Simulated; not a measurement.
# NaSn2As2, RPBE: a self-consistent calculation at fixed positions

Program: an electronic-structure code (development build), plane waves with its own PAW datasets. The cell is a known structure type with other elements put in, at an estimated volume, with no exact symmetry. It was generated, and needn't be a real material.

## Input

Lengths are in Å, energies in eV and positions fractional. Keys for the starting density, mixing and convergence are left out.

```yaml
crystal:
  lattice:
    - [3.98671786, 0.16782171, -0.08742142]
    - [-1.84802063, 3.44888415, 0.04226983]
    - [-2.14554353, 1.08986367, 8.92554398]
  atoms:
    - { symbol: Na, position: [0.960267, 0.965169, 0.969186] }
    - { symbol: Sn, position: [0.254901, 0.803199, 0.600577] }
    - { symbol: Sn, position: [0.841628, 0.273268, 0.376571] }
    - { symbol: As, position: [0.368447, 0.668724, 0.22199] }
    - { symbol: As, position: [0.623473, 0.388931, 0.773828] }
kpoints:
  mp_grid: { grid: [5, 5, 2], shift: [0.0, 0.5, 0.5] }
magnetization:
  spin_polarized: false
scf:
  occupations: { method: cold, width: 0.0348 }
  lower_state_search: "off"
hamiltonian:
  pseudopotentials: { kind: paw }
  xc: rpbe
basis:
  ecutwfc: 420
```

## Result

- Free energy: -23279.0828 eV per cell, -4655.8166 eV per atom (its zero depends on the PAW datasets)
- Energy extrapolated to zero smearing: -23279.0825 eV per cell
- Valence electrons: 67
- k-points at the start of the run: 25
- Spin: not polarised

Electrons near each atom are the smooth valence density's integral over a sphere (radii in Å: Na 1.40, Sn 1.40, As 1.40). The spheres may overlap, only waves up to 11 Å⁻¹ are summed, and the values aren't ionic charges.

| Atom | Electrons |
|---|---|
| Na 1 | 8.31 |
| Sn 2 | 12.22 |
| Sn 3 | 12.28 |
| As 4 | 14.05 |
| As 5 | 14.04 |

Long-wave Fourier components of the smooth valence density, as the integral over the cell of the density times exp(-iG·r), in electrons:

| h k l | d, Å | Re | Im |
|---|---|---|---|
| 0 0 1 | 8.876 | -6.71 | 0.30 |
| 0 0 2 | 4.438 | -12.9 | 2.75 |
| 1 0 0 | 3.541 | -3.92 | -0.13 |
| 1 0 -1 | 3.502 | 6.08 | 6.06 |
| 0 1 0 | 3.492 | -5.36 | 3.65 |
| 0 1 1 | 3.408 | 7.83 | 2.58 |
| 1 -1 -1 | 3.334 | -5.86 | -6.40 |
| 1 -1 0 | 3.215 | -11.5 | 0.71 |
| 0 1 -1 | 3.112 | -1.64 | 0.68 |
| 1 0 1 | 3.110 | -4.12 | 0.64 |
| 1 -1 -2 | 3.035 | 5.17 | -3.79 |
| 1 0 -2 | 3.033 | 39.4 | -7.97 |
| 0 0 3 | 2.959 | 4.16 | 4.98 |
| 0 1 2 | 2.941 | 38.0 | -0.39 |

This state isn't known to be the ground state.
